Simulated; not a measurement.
# O2Er2Se, PBEsol +U: a self-consistent calculation at fixed positions

Program: an electronic-structure code (development build), plane waves with its own PAW datasets. The cell is strained, with displaced atoms. It was generated, and needn't be a real material.

## Input

Lengths are in Å, energies in eV and positions fractional. Keys for the starting density, mixing and convergence are left out.

```yaml
crystal:
  lattice:
    - [3.70854, -0.023698, 0.004394]
    - [-1.874793, 3.223728, 0.023347]
    - [0.007814, 0.052449, 6.55873]
  atoms:
    - { symbol: O, position: [0.338197, 0.658847, 0.625518] }
    - { symbol: O, position: [0.640909, 0.308822, 0.393944] }
    - { symbol: Er, position: [0.403138, 0.701872, 0.299147], spin: 3.0 }
    - { symbol: Er, position: [0.641994, 0.348946, 0.721927], spin: -3.0 }
    - { symbol: Se, position: [0.991288, 0.971985, 0.005189] }
kpoints:
  mp_grid: { grid: [6, 6, 3], shift: [0.5, 0.0, 0.0] }
magnetization:
  spin_polarized: true
scf:
  occupations: { method: fermi_dirac }
hamiltonian:
  pseudopotentials: { kind: paw }
  xc: pbesol
  hubbard:
    projectors: all-electron-ortho-atomic
    sites: [{ species: Er, l: f, u_eff: 6.61 }]
basis:
  ecutwfc: 420
```

## Result

- Free energy: -30500.8075 eV per cell, -6100.1615 eV per atom (its zero depends on the PAW datasets)
- Energy extrapolated to zero smearing: -30500.8075 eV per cell
- Valence electrons: 72
- k-points at the start of the run: 54
- Spin: collinear
- Total spin moment of the cell: about 0.0 μB

Electrons near each atom are the smooth valence density's integral over a sphere (radii in Å: O 0.95, Er 1.40, Se 1.40). The spheres may overlap, only waves up to 11 Å⁻¹ are summed, and the values aren't ionic charges. The spin moments are the program's own, from other spheres that don't overlap.

| Atom | Electrons | Spin moment, μB |
|---|---|---|
| O 1 | 5.77 | 0.01 |
| O 2 | 5.78 | 0.00 |
| Er 3 | 20.22 | 2.93 |
| Er 4 | 20.16 | -2.93 |
| Se 5 | 15.33 | 0.00 |

Long-wave Fourier components of the smooth valence density, as its integral over the cell times exp(-iG·r), in electrons:

| h k l | d, Å | Re | Im |
|---|---|---|---|
| 0 0 1 | 6.558 | -3.23 | 0.67 |
| 0 0 2 | 3.279 | -14.0 | 2.66 |
| 1 -1 0 | 3.229 | -1.62 | -1.38 |
| 0 1 0 | 3.211 | -6.31 | 3.69 |
| 1 0 0 | 3.194 | -15.9 | 3.35 |
| 1 -1 -1 | 2.904 | -5.15 | -2.78 |
| 0 1 1 | 2.902 | 35.2 | -4.70 |
| 1 -1 1 | 2.890 | 36.4 | -2.79 |
| 1 0 1 | 2.883 | 6.02 | 3.12 |
| 0 1 -1 | 2.866 | -2.63 | 5.55 |
| 1 0 -1 | 2.860 | 33.0 | -0.94 |
| 0 1 2 | 2.313 | 14.4 | 1.03 |
| 1 -1 -2 | 2.308 | 18.3 | 1.36 |
| 1 0 2 | 2.300 | 24.3 | -5.84 |

This state isn't known to be the ground state. An open f shell has many self-consistent states, and a run often ends in a higher one.
